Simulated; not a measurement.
# K2P2, PBE: a self-consistent calculation at fixed positions

Program: an electronic-structure code (development build), plane waves with its own PAW datasets. The cell is a known structure type with other elements put in, at an estimated volume. It was generated, and needn't be a real material.

## Input

Lengths are in Å, energies in eV and positions fractional. Keys for the starting density, mixing and convergence are left out.

```yaml
crystal:
  lattice:
    - [2.226901, 3.857103, 0.0]
    - [-2.226901, 3.857103, 0.0]
    - [0.0, 0.0, 6.820342]
  atoms:
    - { symbol: K, position: [0.0, 0.0, 0.0] }
    - { symbol: K, position: [0.0, 0.0, 0.5] }
    - { symbol: P, position: [0.3333, 0.3334, 0.25] }
    - { symbol: P, position: [0.6666, 0.6667, 0.75] }
kpoints:
  mp_grid: { grid: [5, 5, 3], shift: [0.0, 0.0, 0.5] }
magnetization:
  spin_polarized: false
scf:
  occupations: { method: fermi_dirac }
  lower_state_search: "off"
hamiltonian:
  pseudopotentials: { kind: paw }
  xc: pbe
basis:
  ecutwfc: 420
```

## Result

- Free energy: -4583.5239 eV per cell, -1145.8810 eV per atom (its zero depends on the PAW datasets)
- Energy extrapolated to zero smearing: -4583.3746 eV per cell
- Valence electrons: 28
- k-points at the start of the run: 18
- Spin: not polarised

Electrons near each atom are the smooth valence density's integral over a sphere (radii in Å: K 1.40, P 1.39). The spheres may overlap, only waves up to 11 Å⁻¹ are summed, and the values aren't ionic charges.

| Atom | Electrons |
|---|---|
| K 1 | 7.93 |
| K 2 | 7.93 |
| P 3 | 4.02 |
| P 4 | 4.02 |

Long-wave Fourier components of the smooth valence density, as its integral over the cell times exp(-iG·r), in electrons:

| h k l | d, Å | Re | Im |
|---|---|---|---|
| 0 1 0 | 3.857 | 9.46 | 0.00 |
| 1 0 0 | 3.857 | 9.46 | 0.00 |
| 1 1 0 | 3.857 | 9.46 | 0.00 |
| 0 0 2 | 3.410 | 6.73 | 0.00 |
| 0 1 1 | 3.357 | -3.70 | 0.00 |
| 0 1 -1 | 3.357 | 3.70 | 0.00 |
| 1 0 1 | 3.357 | -3.70 | 0.00 |
| 1 0 -1 | 3.357 | 3.70 | 0.00 |
| 1 1 1 | 3.357 | 3.70 | 0.00 |
| 1 1 -1 | 3.357 | -3.70 | 0.00 |
| 0 1 2 | 2.555 | 9.68 | 0.00 |
| 0 1 -2 | 2.555 | 9.68 | 0.00 |
| 1 0 2 | 2.555 | 9.68 | 0.00 |
| 1 0 -2 | 2.555 | 9.68 | 0.00 |

This state isn't known to be the ground state.
